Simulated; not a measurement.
# SrSn2Ag2, PBE: a self-consistent calculation at fixed positions

Program: an electronic-structure code (development build), plane waves with its own PAW datasets. The cell is strained, with displaced atoms. It was generated, and needn't be a real material.

## Input

Lengths are in Å, energies in eV and positions fractional. Keys for the starting density, mixing and convergence are left out.

```yaml
crystal:
  lattice:
    - [-0.002116, 4.664782, 0.002045]
    - [4.676498, -0.002116, 0.001054]
    - [2.335868, 2.328765, -5.854318]
  atoms:
    - { symbol: Sr, position: [0.036835, 0.98821, 0.989147] }
    - { symbol: Sn, position: [0.415639, 0.355042, 0.241515] }
    - { symbol: Sn, position: [0.573344, 0.576883, 0.80804] }
    - { symbol: Ag, position: [0.73722, 0.268623, 0.487645] }
    - { symbol: Ag, position: [0.245304, 0.753332, 0.50487] }
kpoints:
  mp_grid: { grid: [4, 4, 3], shift: [0.5, 0.5, 0.0] }
magnetization:
  spin_polarized: false
scf:
  occupations: { method: methfessel_paxton, width: 0.1674 }
  lower_state_search: "off"
hamiltonian:
  pseudopotentials: { kind: paw }
  xc: pbe
basis:
  ecutwfc: 420
```

## Result

- Free energy: -30774.8735 eV per cell, -6154.9747 eV per atom (its zero depends on the PAW datasets)
- Energy extrapolated to zero smearing: -30774.8728 eV per cell
- Valence electrons: 76
- k-points at the start of the run: 24
- Spin: not polarised

Electrons near each atom are the smooth valence density's integral over a sphere (radii in Å: Sr 1.40, Sn 1.40, Ag 1.40). The spheres may overlap, only waves up to 11 Å⁻¹ are summed, and the values aren't ionic charges.

| Atom | Electrons |
|---|---|
| Sr 1 | 8.02 |
| Sn 2 | 12.47 |
| Sn 3 | 12.39 |
| Ag 4 | 18.08 |
| Ag 5 | 18.05 |

Long-wave Fourier components of the smooth valence density, as its integral over the cell times exp(-iG·r), in electrons:

| h k l | d, Å | Re | Im |
|---|---|---|---|
| 0 0 1 | 5.856 | -21.1 | -1.02 |
| 0 1 0 | 4.344 | -10.8 | -2.82 |
| 0 1 1 | 4.342 | -10.3 | -0.04 |
| 1 0 0 | 4.335 | -13.0 | -2.18 |
| 1 0 1 | 4.332 | -4.67 | 0.76 |
| 1 -1 0 | 3.304 | -4.85 | -7.96 |
| 1 1 1 | 3.301 | -4.60 | 0.90 |
| 0 1 -1 | 2.998 | 14.2 | 2.52 |
| 0 1 2 | 2.996 | 13.1 | 0.24 |
| 1 0 -1 | 2.995 | 8.14 | -0.52 |
| 1 0 2 | 2.993 | 10.7 | -3.49 |
| 0 0 2 | 2.928 | 15.1 | 6.27 |
| 1 -1 -1 | 2.878 | 34.7 | 0.73 |
| 1 -1 1 | 2.877 | 28.3 | 2.52 |

This state isn't known to be the ground state.
